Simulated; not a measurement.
# SmCl3, PBEsol: a self-consistent calculation at fixed positions

Program: an electronic-structure code (development build), plane waves with its own PAW datasets. The system is an isolated atom, molecule or cluster in a periodic box.

## Input

Lengths are in Å, energies in eV and positions fractional. Keys for the starting density, mixing and convergence are left out.

```yaml
crystal:
  lattice:
    - [12.475408, 0.0, 0.0]
    - [0.0, 12.08669, 0.0]
    - [0.0, 0.0, 11.599034]
  atoms:
    - { symbol: Sm, position: [0.531528544, 0.562074993, 0.444999496] }
    - { symbol: Cl, position: [0.662369115, 0.528050027, 0.636859148] }
    - { symbol: Cl, position: [0.337630885, 0.651510627, 0.527627489] }
    - { symbol: Cl, position: [0.48052064, 0.348489373, 0.363140852] }
kpoints:
  mp_grid: { grid: [1, 1, 1], shift: [0.0, 0.0, 0.0] }
magnetization:
  spin_polarized: false
scf:
  occupations: { method: fermi_dirac, width: 0.0126 }
  lower_state_search: "off"
hamiltonian:
  pseudopotentials: { kind: paw }
  xc: pbesol
total_charge: 1
basis:
  ecutwfc: 420
```

## Result

- Free energy: -11319.5486 eV per cell, -2829.8871 eV per atom (its zero depends on the PAW datasets)
- Energy extrapolated to zero smearing: -11319.5120 eV per cell
- Valence electrons: 36
- k-points at the start of the run: 1
- Spin: not polarised

Electrons near each atom are the smooth valence density's integral over a sphere (radii in Å: Sm 1.40, Cl 1.28). The spheres may overlap, only waves up to 11 Å⁻¹ are summed, and the values aren't ionic charges.

| Atom | Electrons |
|---|---|
| Sm 1 | 13.41 |
| Cl 2 | 5.98 |
| Cl 3 | 5.97 |
| Cl 4 | 5.97 |

Long-wave Fourier components of the smooth valence density, as its integral over the cell times exp(-iG·r), in electrons:

| h k l | d, Å | Re | Im |
|---|---|---|---|
| 1 0 0 | 12.475 | -27.9 | 1.92 |
| 0 1 0 | 12.087 | -27.8 | 6.51 |
| 0 0 1 | 11.599 | -28.9 | -3.54 |
| 1 1 0 | 8.681 | 23.5 | -7.42 |
| 1 -1 0 | 8.681 | 19.7 | -1.01 |
| 1 0 1 | 8.495 | 19.5 | 5.95 |
| 1 0 -1 | 8.495 | 25.4 | -6.34 |
| 0 1 1 | 8.369 | 18.2 | -5.68 |
| 0 1 -1 | 8.369 | 26.4 | -8.98 |
| 1 1 1 | 6.950 | -13.9 | 3.47 |
| 1 1 -1 | 6.950 | -26.0 | 9.91 |
| 1 -1 1 | 6.950 | -15.5 | -6.72 |
| 1 -1 -1 | 6.950 | -15.2 | 2.75 |
| 2 0 0 | 6.238 | 12.4 | -3.41 |

This state isn't known to be the ground state.
